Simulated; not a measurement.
# ReAg2I6, r2SCAN with spin-orbit coupling: a self-consistent calculation at fixed positions

Program: an electronic-structure code (development build), plane waves with its own PAW datasets. The cell is a known structure type with other elements put in, at an estimated volume. It was generated, and needn't be a real material.

## Input

Lengths are in Å, energies in eV and positions fractional. Keys for the starting density, mixing and convergence are left out.

```yaml
crystal:
  lattice:
    - [7.402438, 0.0, 0.0]
    - [-3.701219, 6.410705, 0.0]
    - [-3.701219, 2.136902, 6.280467]
  atoms:
    - { symbol: Re, position: [0.5, 0.5, 0.5001] }
    - { symbol: Ag, position: [0.7657, 0.2343, 0.297] }
    - { symbol: Ag, position: [0.2343, 0.7657, 0.703] }
    - { symbol: I, position: [0.37217, 0.26833, 0.25641] }
    - { symbol: I, position: [0.73167, 0.84743, 0.25641] }
    - { symbol: I, position: [0.15257, 0.62783, 0.25641] }
    - { symbol: I, position: [0.62783, 0.73167, 0.74359] }
    - { symbol: I, position: [0.26833, 0.15257, 0.74359] }
    - { symbol: I, position: [0.84743, 0.37217, 0.74359] }
kpoints:
  mp_grid: { grid: [3, 3, 3], shift: [0.0, 0.0, 0.0] }
magnetization:
  noncollinear: true
  spin_orbit: true
scf:
  occupations: { method: fermi_dirac, width: 0.1345 }
hamiltonian:
  pseudopotentials: { kind: paw_fr }
  xc: r2scan
basis:
  ecutwfc: 500
```

## Result

- Free energy: -71145.5543 eV per cell, -7905.0616 eV per atom (its zero depends on the PAW datasets)
- Energy extrapolated to zero smearing: -71145.3992 eV per cell
- Valence electrons: 155
- k-points at the start of the run: 14
- Spin: spinor wavefunctions, with every site's spin moment under 0.01 μB

Electrons near each atom are the smooth valence density's integral over a sphere (radii in Å: Re 1.40, Ag 1.40, I 1.40). The spheres may overlap, only waves up to 11 Å⁻¹ are summed, and the values aren't ionic charges.

| Atom | Electrons |
|---|---|
| Re 1 | 13.62 |
| Ag 2 | 17.87 |
| Ag 3 | 17.87 |
| I 4 | 15.13 |
| I 5 | 15.13 |
| I 6 | 15.13 |
| I 7 | 15.13 |
| I 8 | 15.13 |
| I 9 | 15.13 |

Long-wave Fourier components of the smooth valence density, as its integral over the cell times exp(-iG·r), in electrons:

| h k l | d, Å | Re | Im |
|---|---|---|---|
| 0 0 1 | 6.280 | -26.4 | 0.01 |
| 0 1 0 | 6.069 | -16.2 | 0.00 |
| 1 0 0 | 6.069 | -16.2 | 0.00 |
| 1 -1 -1 | 6.069 | -16.2 | -0.01 |
| 0 1 1 | 5.300 | -4.59 | -0.01 |
| 1 0 -1 | 5.300 | -4.59 | 0.01 |
| 1 -1 0 | 5.300 | -4.58 | 0.00 |
| 0 1 -1 | 3.796 | 24.0 | 0.01 |
| 1 0 1 | 3.796 | 24.0 | -0.01 |
| 1 -1 -2 | 3.796 | 24.0 | 0.01 |
| 1 1 0 | 3.701 | 7.25 | 0.00 |
| 1 -2 -1 | 3.701 | 7.25 | 0.01 |
| 2 -1 -1 | 3.701 | 7.25 | 0.01 |
| 0 1 2 | 3.249 | 7.82 | 0.01 |

A later search on this cell and these settings reached a state 39 meV per atom lower, so the state above isn't the ground state.
